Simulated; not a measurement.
# PdCoO2, a composed functional: a self-consistent calculation at fixed positions

Program: an electronic-structure code (development build), plane waves with its own PAW datasets. The cell is strained, with displaced atoms. It was generated, and needn't be a real material.

## Input

Lengths are in Å, energies in eV and positions fractional. Keys for the starting density, mixing and convergence are left out.

```yaml
crystal:
  lattice:
    - [1.399235, 2.439391, 0.007659]
    - [-1.41265, 2.447136, 0.010461]
    - [-0.001398, -1.606926, 5.903994]
  atoms:
    - { symbol: Pd, position: [0.014, 0.942573, 0.024337], spin: 1.0 }
    - { symbol: Co, position: [0.517687, 0.501913, 0.511235], spin: 3.0 }
    - { symbol: O, position: [0.142244, 0.05455, 0.348813] }
    - { symbol: O, position: [0.884317, 0.920266, 0.673327] }
kpoints:
  mp_grid: { grid: [5, 5, 2], shift: [0, 0, 0] }
magnetization:
  spin_polarized: true
scf:
  occupations: { method: fermi_dirac }
hamiltonian:
  pseudopotentials: { kind: paw }
  xc: { exchange: pbe, correlation: pbe, exx: { coeff: 0.187 } }
basis:
  ecutwfc: 420
```

## Result

The hybrid ran on the mesh above. Its free energy and density were then corrected to a 7×7×3 mesh, by adding the change that a PBE run showed between the two meshes.

- Free energy: -13232.0886 eV per cell, -3308.0221 eV per atom (its zero depends on the PAW datasets)
- Valence electrons: 47
- k-points at the start of the run: 26
- Spin: collinear
- Total spin moment of the cell: about 0.4 μB

Electrons near each atom are the smooth valence density's integral over a sphere (radii in Å: Pd 1.40, Co 1.39, O 0.95). The spheres may overlap, only waves up to 11 Å⁻¹ are summed, and the values aren't ionic charges. The spin moments are the program's own, from other spheres that don't overlap.

| Atom | Electrons | Spin moment, μB |
|---|---|---|
| Pd 1 | 17.47 | 0.28 |
| Co 2 | 18.25 | 0.01 |
| O 3 | 5.85 | 0.02 |
| O 4 | 5.78 | 0.01 |

Long-wave Fourier components of the smooth valence density, as its integral over the cell times exp(-iG·r), in electrons:

| h k l | d, Å | Re | Im |
|---|---|---|---|
| 0 0 1 | 5.910 | -5.50 | -0.92 |
| 0 0 2 | 2.955 | 19.3 | -4.68 |
| 0 1 0 | 2.422 | 4.58 | 3.99 |
| 1 1 -1 | 2.418 | 2.25 | 4.77 |
| 1 0 0 | 2.409 | 3.51 | -0.03 |
| 1 1 0 | 2.360 | 22.0 | 1.12 |
| 0 1 -1 | 2.352 | 17.8 | 4.98 |
| 1 0 -1 | 2.344 | 21.7 | 0.13 |
| 0 1 1 | 2.144 | 12.6 | 0.77 |
| 1 0 1 | 2.134 | 11.5 | -2.79 |
| 1 1 -2 | 2.133 | 10.4 | 3.74 |
| 1 1 1 | 2.019 | -7.91 | 3.20 |
| 0 1 -2 | 2.007 | -8.21 | 2.37 |
| 1 0 -2 | 2.003 | -8.06 | 1.01 |

This state isn't known to be the ground state.
